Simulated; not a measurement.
# Na2Sr8Ni6, r2SCAN: a self-consistent calculation at fixed positions

Program: an electronic-structure code (development build), plane waves with its own PAW datasets. The cell is a known structure type with other elements put in, at an estimated volume. It was generated, and needn't be a real material.

## Input

Lengths are in Å, energies in eV and positions fractional. Keys for the starting density, mixing and convergence are left out.

```yaml
crystal:
  lattice:
    - [7.067399, 0.0, 0.0]
    - [0.0, 7.067399, 0.0]
    - [0.0, 0.0, 7.067399]
  atoms:
    - { symbol: Na, position: [0.0, 0.0, 0.0] }
    - { symbol: Na, position: [0.5, 0.5, 0.5] }
    - { symbol: Sr, position: [0.25, 0.25, 0.25] }
    - { symbol: Sr, position: [0.25, 0.75, 0.75] }
    - { symbol: Sr, position: [0.75, 0.75, 0.25] }
    - { symbol: Sr, position: [0.75, 0.25, 0.75] }
    - { symbol: Sr, position: [0.75, 0.75, 0.75] }
    - { symbol: Sr, position: [0.75, 0.25, 0.25] }
    - { symbol: Sr, position: [0.25, 0.25, 0.75] }
    - { symbol: Sr, position: [0.25, 0.75, 0.25] }
    - { symbol: Ni, position: [0.25, 0.0, 0.5] }
    - { symbol: Ni, position: [0.5, 0.75, 0.0] }
    - { symbol: Ni, position: [0.75, 0.0, 0.5] }
    - { symbol: Ni, position: [0.5, 0.25, 0.0] }
    - { symbol: Ni, position: [0.0, 0.5, 0.75] }
    - { symbol: Ni, position: [0.0, 0.5, 0.25] }
kpoints:
  mp_grid: { grid: [3, 3, 3], shift: [0.0, 0.0, 0.0] }
magnetization:
  spin_polarized: false
scf:
  occupations: { method: methfessel_paxton, width: 0.0103 }
  lower_state_search: "off"
hamiltonian:
  pseudopotentials: { kind: paw }
  xc: r2scan
basis:
  ecutwfc: 500
```

## Result

- Free energy: -66471.7955 eV per cell, -4154.4872 eV per atom (its zero depends on the PAW datasets)
- Energy extrapolated to zero smearing: -66471.7954 eV per cell
- Valence electrons: 206
- k-points at the start of the run: 4
- Spin: not polarised

Electrons near each atom are the smooth valence density's integral over a sphere (radii in Å: Na 1.40, Sr 1.40, Ni 1.38). The spheres may overlap, only waves up to 11 Å⁻¹ are summed, and the values aren't ionic charges.

| Atom | Electrons |
|---|---|
| Na 1 | 8.56 |
| Na 2 | 8.56 |
| Sr 3 | 8.40 |
| Sr 4 | 8.40 |
| Sr 5 | 8.40 |
| Sr 6 | 8.40 |
| Sr 7 | 8.40 |
| Sr 8 | 8.40 |
| Sr 9 | 8.40 |
| Sr 10 | 8.40 |
| Ni 11 | 17.74 |
| Ni 12 | 17.74 |
| Ni 13 | 17.74 |
| Ni 14 | 17.74 |
| Ni 15 | 17.74 |
| Ni 16 | 17.74 |

Long-wave Fourier components of the smooth valence density, as its integral over the cell times exp(-iG·r), in electrons:

| h k l | d, Å | Re | Im |
|---|---|---|---|
| 0 1 1 | 4.997 | -17.0 | 0.00 |
| 0 1 -1 | 4.997 | -17.0 | 0.00 |
| 1 0 1 | 4.997 | -17.0 | 0.00 |
| 1 0 -1 | 4.997 | -17.0 | 0.00 |
| 1 1 0 | 4.997 | -17.0 | 0.00 |
| 1 -1 0 | 4.997 | -17.0 | 0.00 |
| 0 0 2 | 3.534 | -0.06 | 0.00 |
| 0 2 0 | 3.534 | -0.06 | 0.00 |
| 2 0 0 | 3.534 | -0.06 | 0.00 |
| 0 1 2 | 3.161 | 56.1 | 0.00 |
| 0 1 -2 | 3.161 | 56.1 | 0.00 |
| 0 2 1 | 3.161 | -56.1 | 0.00 |
| 0 2 -1 | 3.161 | -56.1 | 0.00 |
| 1 0 2 | 3.161 | -56.1 | 0.00 |

This state isn't known to be the ground state.
